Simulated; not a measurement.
# Tl2Ge2, revPBE: a self-consistent calculation at fixed positions

Program: an electronic-structure code (development build), plane waves with its own PAW datasets. The cell is a known structure type with other elements put in, then strained and with its atoms displaced. It was generated, and needn't be a real material.

## Input

Lengths are in Å, energies in eV and positions fractional. Keys for the starting density, mixing and convergence are left out.

```yaml
crystal:
  lattice:
    - [4.978625, 0.163143, -0.00339]
    - [0.163143, 4.861227, 0.026076]
    - [-0.002901, 0.022316, 4.114034]
  atoms:
    - { symbol: Tl, position: [0.497845, 0.522899, 0.999251] }
    - { symbol: Ge, position: [0.001253, 0.493742, 0.496478] }
    - { symbol: Ge, position: [0.498931, 0.973903, 0.500953] }
    - { symbol: Tl, position: [0.975648, 0.982034, 0.920301] }
kpoints:
  mp_grid: { grid: [4, 4, 5], shift: [0.0, 0.0, 0.0] }
magnetization:
  spin_polarized: false
scf:
  occupations: { method: gaussian, width: 0.0159 }
  lower_state_search: "off"
hamiltonian:
  pseudopotentials: { kind: paw }
  xc: revpbe
basis:
  ecutwfc: 420
```

## Result

- Free energy: -31506.1737 eV per cell, -7876.5434 eV per atom (its zero depends on the PAW datasets)
- Energy extrapolated to zero smearing: -31506.1733 eV per cell
- Valence electrons: 54
- k-points at the start of the run: 42
- Spin: not polarised

Electrons near each atom are the smooth valence density's integral over a sphere (radii in Å: Tl 1.40, Ge 1.40). The spheres may overlap, only waves up to 11 Å⁻¹ are summed, and the values aren't ionic charges.

| Atom | Electrons |
|---|---|
| Tl 1 | 11.29 |
| Ge 2 | 12.56 |
| Ge 3 | 12.58 |
| Tl 4 | 11.27 |

Long-wave Fourier components of the smooth valence density, as its integral over the cell times exp(-iG·r), in electrons:

| h k l | d, Å | Re | Im |
|---|---|---|---|
| 1 0 0 | 4.970 | -0.12 | 1.22 |
| 0 1 0 | 4.853 | -0.10 | 4.00 |
| 0 0 1 | 4.114 | -5.37 | 4.19 |
| 1 1 0 | 3.593 | -4.92 | -1.04 |
| 1 -1 0 | 3.363 | -4.90 | 3.59 |
| 1 0 -1 | 3.172 | -0.42 | -2.13 |
| 1 0 1 | 3.166 | -1.50 | 4.16 |
| 0 1 1 | 3.155 | -1.15 | 4.22 |
| 0 1 -1 | 3.121 | -0.31 | -3.15 |
| 1 1 1 | 2.715 | 28.5 | 5.46 |
| 1 1 -1 | 2.697 | 29.8 | -0.57 |
| 1 -1 -1 | 2.615 | 28.5 | -3.64 |
| 1 -1 1 | 2.592 | 28.0 | 2.26 |
| 2 0 0 | 2.485 | 27.7 | 1.77 |

This state isn't known to be the ground state.
